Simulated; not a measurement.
# Bi4O8Ti2, r2SCAN: a self-consistent calculation at fixed positions

Program: an electronic-structure code (development build), plane waves with its own PAW datasets. The cell is a known structure type with other elements put in, at an estimated volume. It was generated, and needn't be a real material.

## Input

Lengths are in Å, energies in eV and positions fractional. Keys for the starting density, mixing and convergence are left out.

```yaml
crystal:
  lattice:
    - [3.18015022, 5.01869155, 0.0]
    - [3.18015022, -5.01869155, 0.0]
    - [0.0, 0.0, -7.75236228]
  atoms:
    - { symbol: Bi, position: [0.1882, 0.8118, 0.75] }
    - { symbol: Bi, position: [0.8118, 0.1882, 0.25] }
    - { symbol: O, position: [0.72758, 0.81244, 0.75] }
    - { symbol: O, position: [0.27242, 0.18756, 0.25] }
    - { symbol: O, position: [0.81244, 0.72758, 0.25] }
    - { symbol: O, position: [0.18756, 0.27242, 0.75] }
    - { symbol: O, position: [0.24929, 0.75071, 0.43598] }
    - { symbol: O, position: [0.75071, 0.24929, 0.93598] }
    - { symbol: O, position: [0.75071, 0.24929, 0.56402] }
    - { symbol: O, position: [0.24929, 0.75071, 0.06402] }
    - { symbol: Bi, position: [0.5, 0.5, 0.0] }
    - { symbol: Bi, position: [0.5, 0.5, 0.5] }
    - { symbol: Ti, position: [0.85361, 0.14639, 0.75] }
    - { symbol: Ti, position: [0.14639, 0.85361, 0.25] }
kpoints:
  mp_grid: { grid: [4, 4, 3], shift: [0.5, 0.5, 0.0] }
magnetization:
  spin_polarized: false
scf:
  occupations: { method: gaussian, width: 0.1226 }
  lower_state_search: "off"
hamiltonian:
  pseudopotentials: { kind: paw }
  xc: r2scan
basis:
  ecutwfc: 500
```

## Result

- Free energy: -59202.4451 eV per cell, -4228.7461 eV per atom (its zero depends on the PAW datasets)
- Energy extrapolated to zero smearing: -59202.4290 eV per cell
- Valence electrons: 132
- k-points at the start of the run: 12
- Spin: not polarised

Electrons near each atom are the smooth valence density's integral over a sphere (radii in Å: Bi 1.40, O 0.95, Ti 1.40). The spheres may overlap, only waves up to 11 Å⁻¹ are summed, and the values aren't ionic charges.

| Atom | Electrons |
|---|---|
| Bi 1 | 12.57 |
| Bi 2 | 12.57 |
| O 3 | 5.66 |
| O 4 | 5.66 |
| O 5 | 5.66 |
| O 6 | 5.66 |
| O 7 | 5.68 |
| O 8 | 5.68 |
| O 9 | 5.68 |
| O 10 | 5.68 |
| Bi 11 | 12.39 |
| Bi 12 | 12.39 |
| Ti 13 | 12.84 |
| Ti 14 | 12.84 |

Long-wave Fourier components of the smooth valence density, as its integral over the cell times exp(-iG·r), in electrons:

| h k l | d, Å | Re | Im |
|---|---|---|---|
| 0 1 0 | 5.372 | 0.24 | 0.00 |
| 1 0 0 | 5.372 | 0.24 | 0.00 |
| 1 -1 0 | 5.019 | -2.11 | 0.00 |
| 0 1 1 | 4.416 | 3.75 | 0.00 |
| 0 1 -1 | 4.416 | -3.75 | 0.00 |
| 1 0 1 | 4.416 | -3.75 | 0.00 |
| 1 0 -1 | 4.416 | 3.75 | 0.00 |
| 1 -1 1 | 4.213 | -13.4 | 0.00 |
| 1 -1 -1 | 4.213 | 13.4 | 0.00 |
| 0 0 2 | 3.876 | -23.6 | 0.00 |
| 1 1 0 | 3.180 | 48.2 | 0.00 |
| 0 1 2 | 3.143 | -33.9 | 0.00 |
| 0 1 -2 | 3.143 | -33.9 | 0.00 |
| 1 0 2 | 3.143 | -33.9 | 0.00 |

This state isn't known to be the ground state.
